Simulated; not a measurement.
# Os4Se8, a composed functional: a self-consistent calculation at fixed positions

Program: an electronic-structure code (development build), plane waves with its own PAW datasets. The cell matches entry 9012407 of the Crystallography Open Database, at 1.012 times its volume per atom.

## Input

Lengths are in Å, energies in eV and positions fractional. Keys for the starting density, mixing and convergence are left out.

```yaml
crystal:
  lattice:
    - [5.968987, 0.0, 0.0]
    - [0.0, 5.968987, 0.0]
    - [0.0, 0.0, 5.968987]
  atoms:
    - { symbol: Os, position: [0.0, 0.0, 0.0] }
    - { symbol: Os, position: [0.5, 0.0, 0.5] }
    - { symbol: Os, position: [0.5, 0.5, 0.0] }
    - { symbol: Os, position: [0.0, 0.5, 0.5] }
    - { symbol: Se, position: [0.382, 0.382, 0.382] }
    - { symbol: Se, position: [0.118, 0.618, 0.882] }
    - { symbol: Se, position: [0.882, 0.118, 0.618] }
    - { symbol: Se, position: [0.618, 0.882, 0.118] }
    - { symbol: Se, position: [0.618, 0.618, 0.618] }
    - { symbol: Se, position: [0.882, 0.382, 0.118] }
    - { symbol: Se, position: [0.118, 0.882, 0.382] }
    - { symbol: Se, position: [0.382, 0.118, 0.882] }
kpoints:
  mp_grid: { grid: [3, 3, 3], shift: [0.0, 0.0, 0.0] }
magnetization:
  spin_polarized: false
scf:
  occupations: { method: fermi_dirac }
  lower_state_search: "off"
hamiltonian:
  pseudopotentials: { kind: paw }
  xc: { exchange: { rpbe: 0.72, b88: 0.28 }, correlation: lyp }
basis:
  ecutwfc: 420
```

## Result

- Free energy: -89375.7488 eV per cell, -7447.9791 eV per atom (its zero depends on the PAW datasets)
- Energy extrapolated to zero smearing: -89375.7344 eV per cell
- Valence electrons: 192
- k-points at the start of the run: 4
- Spin: not polarised

Electrons near each atom are the smooth valence density's integral over a sphere (radii in Å: Os 1.40, Se 1.40). The spheres may overlap, only waves up to 11 Å⁻¹ are summed, and the values aren't ionic charges.

| Atom | Electrons |
|---|---|
| Os 1 | 15.12 |
| Os 2 | 15.12 |
| Os 3 | 15.12 |
| Os 4 | 15.12 |
| Se 5 | 15.34 |
| Se 6 | 15.34 |
| Se 7 | 15.34 |
| Se 8 | 15.34 |
| Se 9 | 15.34 |
| Se 10 | 15.34 |
| Se 11 | 15.34 |
| Se 12 | 15.34 |

Long-wave Fourier components of the smooth valence density, as the integral over the cell of the density times exp(-iG·r), in electrons:

| h k l | d, Å | Re | Im |
|---|---|---|---|
| 1 1 1 | 3.446 | 3.80 | 0.00 |
| 1 1 -1 | 3.446 | 3.80 | 0.00 |
| 1 -1 1 | 3.446 | 3.80 | 0.00 |
| 1 -1 -1 | 3.446 | 3.80 | 0.00 |
| 0 0 2 | 2.985 | 44.0 | 0.00 |
| 0 2 0 | 2.985 | 44.0 | 0.00 |
| 2 0 0 | 2.985 | 44.0 | 0.00 |
| 0 2 1 | 2.669 | 53.8 | 0.00 |
| 0 2 -1 | 2.669 | -53.8 | 0.00 |
| 1 0 2 | 2.669 | 53.8 | 0.00 |
| 1 0 -2 | 2.669 | -53.8 | 0.00 |
| 2 1 0 | 2.669 | 53.8 | 0.00 |
| 2 -1 0 | 2.669 | -53.8 | 0.00 |
| 1 1 2 | 2.437 | -37.1 | 0.00 |

This state isn't known to be the ground state.
